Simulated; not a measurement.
# Pu10Si6, a composed functional: a self-consistent calculation at fixed positions

Program: an electronic-structure code (development build), plane waves with its own PAW datasets. The cell matches entry 2310551 of the Crystallography Open Database, at 1.000 times its volume per atom.

## Input

Lengths are in Å, energies in eV and positions fractional. Keys for the starting density, mixing and convergence are left out.

```yaml
crystal:
  lattice:
    - [-5.7045, 5.7045, 2.724]
    - [5.7045, -5.7045, 2.724]
    - [5.7045, 5.7045, -2.724]
  atoms:
    - { symbol: Pu, position: [0.75, 0.25, 0.5] }
    - { symbol: Pu, position: [0.25, 0.75, 0.5] }
    - { symbol: Pu, position: [0.2208, 0.0855, 0.3063] }
    - { symbol: Pu, position: [0.0855, 0.7792, 0.8647] }
    - { symbol: Pu, position: [0.7792, 0.9145, 0.6937] }
    - { symbol: Pu, position: [0.9145, 0.2208, 0.1353] }
    - { symbol: Pu, position: [0.2792, 0.5855, 0.8647] }
    - { symbol: Pu, position: [0.4145, 0.2792, 0.6937] }
    - { symbol: Pu, position: [0.7208, 0.4145, 0.1353] }
    - { symbol: Pu, position: [0.5855, 0.7208, 0.3063] }
    - { symbol: Si, position: [0.6582, 0.1582, 0.8164] }
    - { symbol: Si, position: [0.1582, 0.3418, 0.5] }
    - { symbol: Si, position: [0.3418, 0.8418, 0.1836] }
    - { symbol: Si, position: [0.8418, 0.6582, 0.5] }
    - { symbol: Si, position: [0.25, 0.25, 0.0] }
    - { symbol: Si, position: [0.75, 0.75, 0.0] }
kpoints:
  mp_grid: { grid: [4, 4, 3], shift: [0.5, 0.5, 0.0] }
magnetization:
  spin_polarized: false
scf:
  occupations: { method: fermi_dirac }
hamiltonian:
  pseudopotentials: { kind: paw }
  xc: { exchange: r2scan, correlation: pbe }
basis:
  ecutwfc: 500
```

## Result

- Free energy: -154578.8192 eV per cell, -9661.1762 eV per atom (its zero depends on the PAW datasets)
- Energy extrapolated to zero smearing: -154578.1663 eV per cell
- Valence electrons: 184
- k-points at the start of the run: 24 (the crystal's symmetry wasn't imposed)
- Spin: not polarised

Electrons near each atom are the smooth valence density's integral over a sphere (radii in Å: Pu 1.40, Si 1.40). The spheres may overlap, only waves up to 11 Å⁻¹ are summed, and the values aren't ionic charges.

| Atom | Electrons |
|---|---|
| Pu 1 | 13.59 |
| Pu 2 | 13.59 |
| Pu 3 | 13.29 |
| Pu 4 | 13.30 |
| Pu 5 | 13.29 |
| Pu 6 | 13.30 |
| Pu 7 | 13.29 |
| Pu 8 | 13.30 |
| Pu 9 | 13.30 |
| Pu 10 | 13.30 |
| Si 11 | 3.46 |
| Si 12 | 3.46 |
| Si 13 | 3.46 |
| Si 14 | 3.46 |
| Si 15 | 3.47 |
| Si 16 | 3.47 |

Long-wave Fourier components of the smooth valence density, as the integral over the cell of the density times exp(-iG·r), in electrons:

| h k l | d, Å | Re | Im |
|---|---|---|---|
| 0 0 1 | 8.067 | -7.92 | 0.00 |
| 1 -1 0 | 8.067 | -7.91 | 0.00 |
| 1 -1 1 | 5.705 | 3.43 | 0.00 |
| 1 -1 -1 | 5.705 | 3.41 | 0.00 |
| 0 0 2 | 4.034 | -10.1 | 0.00 |
| 2 -2 0 | 4.034 | -10.1 | 0.00 |
| 0 1 1 | 3.724 | -20.1 | 0.03 |
| 0 1 -2 | 3.724 | 20.0 | 0.01 |
| 1 0 1 | 3.724 | 20.0 | 0.01 |
| 1 0 -2 | 3.724 | -20.0 | 0.04 |
| 1 -2 0 | 3.724 | 20.1 | 0.04 |
| 1 -2 1 | 3.724 | -20.1 | 0.03 |
| 2 -1 0 | 3.724 | -20.1 | -0.02 |
| 2 -1 -1 | 3.724 | 20.0 | -0.04 |

This state isn't known to be the ground state.
